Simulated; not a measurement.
# Si4F4Ca4, r2SCAN: a self-consistent calculation at fixed positions

Program: an electronic-structure code (development build), plane waves with its own PAW datasets. The cell is a known structure type with other elements put in, at an estimated volume. It was generated, and needn't be a real material.

## Input

Lengths are in Å, energies in eV and positions fractional. Keys for the starting density, mixing and convergence are left out.

```yaml
crystal:
  lattice:
    - [7.152522, 0.0, 0.0]
    - [0.0, 4.36138, 0.0]
    - [0.0, 0.0, 8.089372]
  atoms:
    - { symbol: Si, position: [0.2656, 0.25, 0.3937] }
    - { symbol: Si, position: [0.2344, 0.75, 0.8937] }
    - { symbol: Si, position: [0.7656, 0.25, 0.1063] }
    - { symbol: Si, position: [0.7344, 0.75, 0.6063] }
    - { symbol: F, position: [0.0213, 0.25, 0.6785] }
    - { symbol: F, position: [0.4787, 0.75, 0.1785] }
    - { symbol: F, position: [0.5213, 0.25, 0.8215] }
    - { symbol: F, position: [0.9787, 0.75, 0.3215] }
    - { symbol: Ca, position: [0.1488, 0.25, 0.0737] }
    - { symbol: Ca, position: [0.3512, 0.75, 0.5737] }
    - { symbol: Ca, position: [0.6488, 0.25, 0.4263] }
    - { symbol: Ca, position: [0.8512, 0.75, 0.9263] }
kpoints:
  mp_grid: { grid: [3, 4, 3], shift: [0.5, 0.0, 0.5] }
magnetization:
  spin_polarized: false
scf:
  occupations: { method: gaussian, width: 0.052 }
  lower_state_search: "off"
hamiltonian:
  pseudopotentials: { kind: paw }
  xc: r2scan
basis:
  ecutwfc: 500
```

## Result

- Free energy: -13071.7108 eV per cell, -1089.3092 eV per atom (its zero depends on the PAW datasets)
- Energy extrapolated to zero smearing: -13071.6931 eV per cell
- Valence electrons: 84
- k-points at the start of the run: 12
- Spin: not polarised

Electrons near each atom are the smooth valence density's integral over a sphere (radii in Å: Si 1.40, F 0.96, Ca 1.40). The spheres may overlap, only waves up to 11 Å⁻¹ are summed, and the values aren't ionic charges.

| Atom | Electrons |
|---|---|
| Si 1 | 3.01 |
| Si 2 | 3.01 |
| Si 3 | 3.01 |
| Si 4 | 3.01 |
| F 5 | 6.58 |
| F 6 | 6.58 |
| F 7 | 6.58 |
| F 8 | 6.58 |
| Ca 9 | 8.61 |
| Ca 10 | 8.61 |
| Ca 11 | 8.61 |
| Ca 12 | 8.61 |

Long-wave Fourier components of the smooth valence density, as its integral over the cell times exp(-iG·r), in electrons:

| h k l | d, Å | Re | Im |
|---|---|---|---|
| 1 0 1 | 5.358 | 6.50 | 0.00 |
| 1 0 -1 | 5.358 | 6.50 | 0.00 |
| 0 0 2 | 4.045 | 2.71 | 0.00 |
| 0 1 1 | 3.839 | 5.81 | 0.00 |
| 0 1 -1 | 3.839 | -5.81 | 0.00 |
| 2 0 0 | 3.576 | 9.45 | 0.00 |
| 1 0 2 | 3.521 | -12.9 | 0.00 |
| 1 0 -2 | 3.521 | 12.9 | 0.00 |
| 1 1 1 | 3.382 | -11.8 | 0.00 |
| 1 1 -1 | 3.382 | -11.8 | 0.00 |
| 1 -1 1 | 3.382 | 11.8 | 0.00 |
| 1 -1 -1 | 3.382 | 11.8 | 0.00 |
| 2 0 1 | 3.271 | -4.37 | 0.00 |
| 2 0 -1 | 3.271 | 4.37 | 0.00 |

This state isn't known to be the ground state.
